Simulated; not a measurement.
# MnBa2TeO6, r2SCAN: a self-consistent calculation at fixed positions

Program: an electronic-structure code (development build), plane waves with its own PAW datasets. The cell is strained, with displaced atoms. It was generated, and needn't be a real material.

## Input

Lengths are in Å, energies in eV and positions fractional. Keys for the starting density, mixing and convergence are left out.

```yaml
crystal:
  lattice:
    - [3.078838, 1.679354, 4.843996]
    - [-2.949579, 1.575864, 4.801416]
    - [-0.024995, -3.423926, 4.882369]
  atoms:
    - { symbol: Mn, position: [0.988868, 0.003205, 0.00341] }
    - { symbol: Ba, position: [0.266663, 0.262762, 0.229251] }
    - { symbol: Ba, position: [0.748038, 0.754784, 0.765099] }
    - { symbol: Te, position: [0.481687, 0.491763, 0.476368] }
    - { symbol: O, position: [0.745157, 0.739979, 0.258222] }
    - { symbol: O, position: [0.262989, 0.713801, 0.737322] }
    - { symbol: O, position: [0.722345, 0.266422, 0.748858] }
    - { symbol: O, position: [0.734975, 0.285955, 0.244265] }
    - { symbol: O, position: [0.291662, 0.239339, 0.737071] }
    - { symbol: O, position: [0.308185, 0.710173, 0.248019] }
kpoints:
  mp_grid: { grid: [4, 4, 4], shift: [0.5, 0.5, 0.0] }
magnetization:
  spin_polarized: false
scf:
  occupations: { method: fermi_dirac }
  lower_state_search: "off"
hamiltonian:
  pseudopotentials: { kind: paw }
  xc: r2scan
basis:
  ecutwfc: 500
```

## Result

- Free energy: -26240.6507 eV per cell, -2624.0651 eV per atom (its zero depends on the PAW datasets)
- Energy extrapolated to zero smearing: -26240.5262 eV per cell
- Valence electrons: 87
- k-points at the start of the run: 32
- Spin: not polarised

Electrons near each atom are the smooth valence density's integral over a sphere (radii in Å: Mn 1.40, Ba 1.40, Te 1.40, O 0.95). The spheres may overlap, only waves up to 11 Å⁻¹ are summed, and the values aren't ionic charges.

| Atom | Electrons |
|---|---|
| Mn 1 | 14.06 |
| Ba 2 | 7.36 |
| Ba 3 | 7.36 |
| Te 4 | 15.55 |
| O 5 | 5.66 |
| O 6 | 5.66 |
| O 7 | 5.63 |
| O 8 | 5.78 |
| O 9 | 5.81 |
| O 10 | 5.94 |

Long-wave Fourier components of the smooth valence density, as the integral over the cell of the density times exp(-iG·r), in electrons:

| h k l | d, Å | Re | Im |
|---|---|---|---|
| 1 0 0 | 4.943 | -5.86 | 0.09 |
| 1 1 1 | 4.841 | -2.98 | -3.27 |
| 0 0 1 | 4.804 | 1.00 | -1.97 |
| 0 1 0 | 4.772 | -4.26 | -1.00 |
| 0 1 1 | 4.256 | 23.0 | 3.30 |
| 1 0 1 | 4.220 | 23.0 | 4.38 |
| 1 1 0 | 4.100 | 22.9 | 3.92 |
| 1 -1 0 | 3.013 | 18.4 | 1.32 |
| 2 1 1 | 2.988 | 17.1 | 6.89 |
| 1 0 -1 | 2.983 | 16.8 | 0.93 |
| 1 1 2 | 2.982 | 16.2 | 2.42 |
| 1 2 1 | 2.923 | 16.7 | 2.14 |
| 0 1 -1 | 2.895 | 16.3 | -2.82 |
| 1 -1 -1 | 2.586 | -0.39 | 2.48 |

This state isn't known to be the ground state. Spin polarisation was switched off, and a magnetic state may lie much lower.
